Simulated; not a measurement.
# ErSe, PBE: a self-consistent calculation at fixed positions

Program: an electronic-structure code (development build), plane waves with its own PAW datasets. The cell is a known structure type with other elements put in, at an estimated volume. It was generated, and needn't be a real material.

## Input

Lengths are in Å, energies in eV and positions fractional. Keys for the starting density, mixing and convergence are left out.

```yaml
crystal:
  lattice:
    - [0.0, 2.802101, 2.802101]
    - [2.802101, 0.0, 2.802101]
    - [2.802101, 2.802101, 0.0]
  atoms:
    - { symbol: Er, position: [0.5, 0.5, 0.5] }
    - { symbol: Se, position: [0.0, 0.0, 0.0] }
kpoints:
  mp_grid: { grid: [6, 6, 6], shift: [0.0, 0.0, 0.0] }
magnetization:
  spin_polarized: false
scf:
  occupations: { method: fermi_dirac }
  lower_state_search: "off"
hamiltonian:
  pseudopotentials: { kind: paw }
  xc: pbe
basis:
  ecutwfc: 420
```

## Result

- Free energy: -17559.0276 eV per cell, -8779.5138 eV per atom (its zero depends on the PAW datasets)
- Energy extrapolated to zero smearing: -17558.7669 eV per cell
- Valence electrons: 38
- k-points at the start of the run: 16
- Spin: not polarised

Electrons near each atom are the smooth valence density's integral over a sphere (radii in Å: Er 1.40, Se 1.40). The spheres may overlap, only waves up to 11 Å⁻¹ are summed, and the values aren't ionic charges.

| Atom | Electrons |
|---|---|
| Er 1 | 20.15 |
| Se 2 | 15.28 |

Long-wave Fourier components of the smooth valence density, as its integral over the cell times exp(-iG·r), in electrons:

| h k l | d, Å | Re | Im |
|---|---|---|---|
| 0 0 1 | 3.236 | -3.81 | 0.00 |
| 0 1 0 | 3.236 | -3.81 | 0.00 |
| 1 0 0 | 3.236 | -3.81 | 0.00 |
| 1 1 1 | 3.236 | -3.81 | 0.00 |
| 0 1 1 | 2.802 | 24.4 | 0.00 |
| 1 0 1 | 2.802 | 24.4 | 0.00 |
| 1 1 0 | 2.802 | 24.4 | 0.00 |
| 0 1 -1 | 1.981 | 17.8 | 0.00 |
| 1 0 -1 | 1.981 | 17.8 | 0.00 |
| 1 1 2 | 1.981 | 17.8 | 0.00 |
| 1 2 1 | 1.981 | 17.8 | 0.00 |
| 1 -1 0 | 1.981 | 17.8 | 0.00 |
| 2 1 1 | 1.981 | 17.8 | 0.00 |
| 0 1 2 | 1.690 | -1.79 | 0.00 |

This state isn't known to be the ground state.
